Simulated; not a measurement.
# CoSe4SnCu2, r2SCAN with spin-orbit coupling: a self-consistent calculation at fixed positions

Program: an electronic-structure code (development build), plane waves with its own PAW datasets. The cell is strained, with displaced atoms. It was generated, and needn't be a real material.

## Input

Lengths are in Å, energies in eV and positions fractional. Keys for the starting density, mixing and convergence are left out.

```yaml
crystal:
  lattice:
    - [-0.005501, 5.526556, -0.000322]
    - [5.508591, -0.005501, 0.016298]
    - [2.735277, 2.760849, -5.495309]
  atoms:
    - { symbol: Co, position: [0.998124, 0.985509, 0.00675], spin: 3, spin_axis: [0.40639, 0.41019, -0.81645] }
    - { symbol: Se, position: [0.355124, 0.347479, 0.749738] }
    - { symbol: Se, position: [0.637233, 0.10701, 0.267069] }
    - { symbol: Se, position: [0.879774, 0.900183, 0.738706] }
    - { symbol: Se, position: [0.101866, 0.656064, 0.261899] }
    - { symbol: Sn, position: [0.504517, 0.488444, 0.992257] }
    - { symbol: Cu, position: [0.739142, 0.25595, 0.48243], spin: 1, spin_axis: [0.40639, 0.41019, -0.81645] }
    - { symbol: Cu, position: [0.236295, 0.742283, 0.515102], spin: 1, spin_axis: [0.40639, 0.41019, -0.81645] }
kpoints:
  mp_grid: { grid: [4, 4, 3], shift: [0.5, 0.0, 0.0] }
magnetization:
  noncollinear: true
  spin_orbit: true
scf:
  occupations: { method: fermi_dirac }
hamiltonian:
  pseudopotentials: { kind: paw_fr }
  xc: r2scan
basis:
  ecutwfc: 500
```

## Result

- Free energy: -46319.2310 eV per cell, -5789.9039 eV per atom (its zero depends on the PAW datasets)
- Energy extrapolated to zero smearing: -46319.2093 eV per cell
- Valence electrons: 133
- k-points at the start of the run: 48
- Spin: spinor wavefunctions
- Total spin moment of the cell: about (1.2, 1.2, -2.3) μB

Electrons near each atom are the smooth valence density's integral over a sphere (radii in Å: Co 1.39, Se 1.40, Sn 1.40, Cu 1.40). The spheres may overlap, only waves up to 11 Å⁻¹ are summed, and the values aren't ionic charges. The spin moments are the program's own, under a smooth weight round each atom that overlaps its neighbours', so an atom can show some of a neighbour's spin and they needn't add up to the total.

| Atom | Electrons | Spin moment (x, y, z), μB |
|---|---|---|
| Co 1 | 16.76 | 0.85, 0.85, -1.70 |
| Se 2 | 15.32 | 0.03, 0.03, -0.06 |
| Se 3 | 15.37 | 0.03, 0.03, -0.06 |
| Se 4 | 15.26 | 0.03, 0.03, -0.06 |
| Se 5 | 15.30 | 0.04, 0.04, -0.08 |
| Sn 6 | 12.34 | 0.01, 0.01, -0.02 |
| Cu 7 | 18.88 | 0.03, 0.03, -0.06 |
| Cu 8 | 18.73 | 0.03, 0.03, -0.06 |

Long-wave Fourier components of the smooth valence density, as the integral over the cell of the density times exp(-iG·r), in electrons:

| h k l | d, Å | Re | Im |
|---|---|---|---|
| 0 0 1 | 5.503 | -11.4 | -0.30 |
| 1 0 1 | 4.939 | 10.2 | -2.11 |
| 1 0 0 | 4.939 | 7.93 | 1.29 |
| 0 1 0 | 4.938 | 8.77 | 0.25 |
| 0 1 1 | 4.914 | 6.69 | -0.96 |
| 1 -1 0 | 3.905 | -7.70 | -5.22 |
| 1 1 1 | 3.898 | -7.93 | -5.86 |
| 1 -1 1 | 3.191 | 49.5 | 44.6 |
| 1 1 0 | 3.187 | 50.1 | 48.7 |
| 1 -1 -1 | 3.179 | 54.8 | -44.0 |
| 1 1 2 | 3.175 | 49.3 | -39.9 |
| 0 1 -1 | 3.062 | 2.69 | 0.98 |
| 1 0 2 | 3.057 | -3.92 | -3.82 |
| 1 0 -1 | 3.057 | -2.16 | 0.61 |

This state isn't known to be the ground state.
